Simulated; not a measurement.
# As2SrCo2, a composed functional: a self-consistent calculation at fixed positions

Program: an electronic-structure code (development build), plane waves with its own PAW datasets. The cell is a known structure type with other elements put in, then strained and with its atoms displaced. It was generated, and needn't be a real material.

## Input

Lengths are in Å, energies in eV and positions fractional. Keys for the starting density, mixing and convergence are left out.

```yaml
crystal:
  lattice:
    - [-0.163875, 3.897202, -0.056527]
    - [3.690508, -0.163875, -0.012817]
    - [1.782926, 1.953153, -6.13197]
  atoms:
    - { symbol: As, position: [0.347692, 0.361754, 0.292285] }
    - { symbol: As, position: [0.64383, 0.650425, 0.71015] }
    - { symbol: Sr, position: [0.998217, 0.992988, 0.013164] }
    - { symbol: Co, position: [0.746909, 0.257849, 0.506998] }
    - { symbol: Co, position: [0.225055, 0.747569, 0.50772] }
kpoints:
  mp_grid: { grid: [5, 5, 3], shift: [0.0, 0.5, 0.0] }
magnetization:
  spin_polarized: false
scf:
  occupations: { method: fermi_dirac, width: 0.0579 }
  lower_state_search: "off"
hamiltonian:
  pseudopotentials: { kind: paw }
  xc:
    exchange: { pbe: { weight: 1.0, kappa: 1.233, mu: 0.1256 } }
    correlation: { pbe: { weight: 1.0, beta: 0.0825 } }
basis:
  ecutwfc: 420
```

## Result

- Free energy: -23273.0601 eV per cell, -4654.6120 eV per atom (its zero depends on the PAW datasets)
- Energy extrapolated to zero smearing: -23273.0322 eV per cell
- Valence electrons: 74
- k-points at the start of the run: 38
- Spin: not polarised

Electrons near each atom are the smooth valence density's integral over a sphere (radii in Å: As 1.40, Sr 1.40, Co 1.39). The spheres may overlap, only waves up to 11 Å⁻¹ are summed, and the values aren't ionic charges.

| Atom | Electrons |
|---|---|
| As 1 | 14.47 |
| As 2 | 14.57 |
| Sr 3 | 8.09 |
| Co 4 | 17.21 |
| Co 5 | 17.21 |

Long-wave Fourier components of the smooth valence density, as its integral over the cell times exp(-iG·r), in electrons:

| h k l | d, Å | Re | Im |
|---|---|---|---|
| 0 0 1 | 6.095 | -30.3 | 0.84 |
| 1 0 1 | 3.733 | -10.3 | -0.77 |
| 1 0 0 | 3.671 | -5.92 | -0.13 |
| 0 1 1 | 3.532 | -7.05 | 0.36 |
| 0 1 0 | 3.515 | -9.01 | 0.78 |
| 0 0 2 | 3.048 | 12.1 | -2.86 |
| 1 0 2 | 2.850 | 23.6 | -0.47 |
| 1 -1 0 | 2.795 | -0.78 | -1.45 |
| 1 0 -1 | 2.768 | 20.0 | 0.75 |
| 0 1 2 | 2.740 | 20.7 | -1.34 |
| 0 1 -1 | 2.716 | 21.9 | 0.00 |
| 1 1 1 | 2.563 | -1.23 | -1.02 |
| 1 -1 1 | 2.555 | 22.5 | 0.70 |
| 1 -1 -1 | 2.527 | 21.3 | 3.27 |

This state isn't known to be the ground state.
